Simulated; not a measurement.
# Os2LuSi2, a composed functional: a self-consistent calculation at fixed positions

Program: an electronic-structure code (development build), plane waves with its own PAW datasets. The cell is strained, with displaced atoms. It was generated, and needn't be a real material.

## Input

Lengths are in Å, energies in eV and positions fractional. Keys for the starting density, mixing and convergence are left out.

```yaml
crystal:
  lattice:
    - [0.13, 4.400312, -0.008318]
    - [3.900372, 0.13, -0.140303]
    - [2.178206, 2.274821, -4.759512]
  atoms:
    - { symbol: Os, position: [0.77841, 0.202278, 0.495362] }
    - { symbol: Os, position: [0.262002, 0.761972, 0.494241] }
    - { symbol: Lu, position: [0.954099, 0.971361, 0.023545] }
    - { symbol: Si, position: [0.40397, 0.406734, 0.273369] }
    - { symbol: Si, position: [0.647603, 0.638689, 0.734784] }
kpoints:
  mp_grid: { grid: [5, 5, 4], shift: [0.5, 0.5, 0.5] }
magnetization:
  spin_polarized: false
scf:
  occupations: { method: fermi_dirac }
  lower_state_search: "off"
hamiltonian:
  pseudopotentials: { kind: paw }
  xc: { exchange: r2scan, correlation: pbe }
basis:
  ecutwfc: 500
```

## Result

- Free energy: -38811.8924 eV per cell, -7762.3785 eV per atom (its zero depends on the PAW datasets)
- Energy extrapolated to zero smearing: -38811.8563 eV per cell
- Valence electrons: 65
- k-points at the start of the run: 50
- Spin: not polarised

Electrons near each atom are the smooth valence density's integral over a sphere (radii in Å: Os 1.40, Lu 1.40, Si 1.40). The spheres may overlap, only waves up to 11 Å⁻¹ are summed, and the values aren't ionic charges.

| Atom | Electrons |
|---|---|
| Os 1 | 15.48 |
| Os 2 | 15.40 |
| Lu 3 | 22.88 |
| Si 4 | 4.54 |
| Si 5 | 4.65 |

Long-wave Fourier components of the smooth valence density, as its integral over the cell times exp(-iG·r), in electrons:

| h k l | d, Å | Re | Im |
|---|---|---|---|
| 0 0 1 | 4.676 | -5.12 | -3.92 |
| 1 0 1 | 3.977 | 15.9 | 3.35 |
| 1 0 0 | 3.976 | 17.2 | 5.96 |
| 0 1 1 | 3.683 | 13.1 | 0.35 |
| 0 1 0 | 3.503 | 19.9 | 4.12 |
| 1 1 1 | 3.006 | 0.09 | 4.28 |
| 1 -1 0 | 2.825 | 2.09 | 5.82 |
| 1 1 2 | 2.595 | 30.4 | 3.70 |
| 1 0 2 | 2.543 | 17.4 | -0.38 |
| 1 0 -1 | 2.542 | 14.3 | 6.45 |
| 0 1 2 | 2.520 | 18.9 | -1.53 |
| 1 -1 -1 | 2.474 | 28.0 | 0.00 |
| 1 1 0 | 2.468 | 27.7 | 6.64 |
| 1 -1 1 | 2.365 | 27.3 | -3.33 |

This state isn't known to be the ground state.
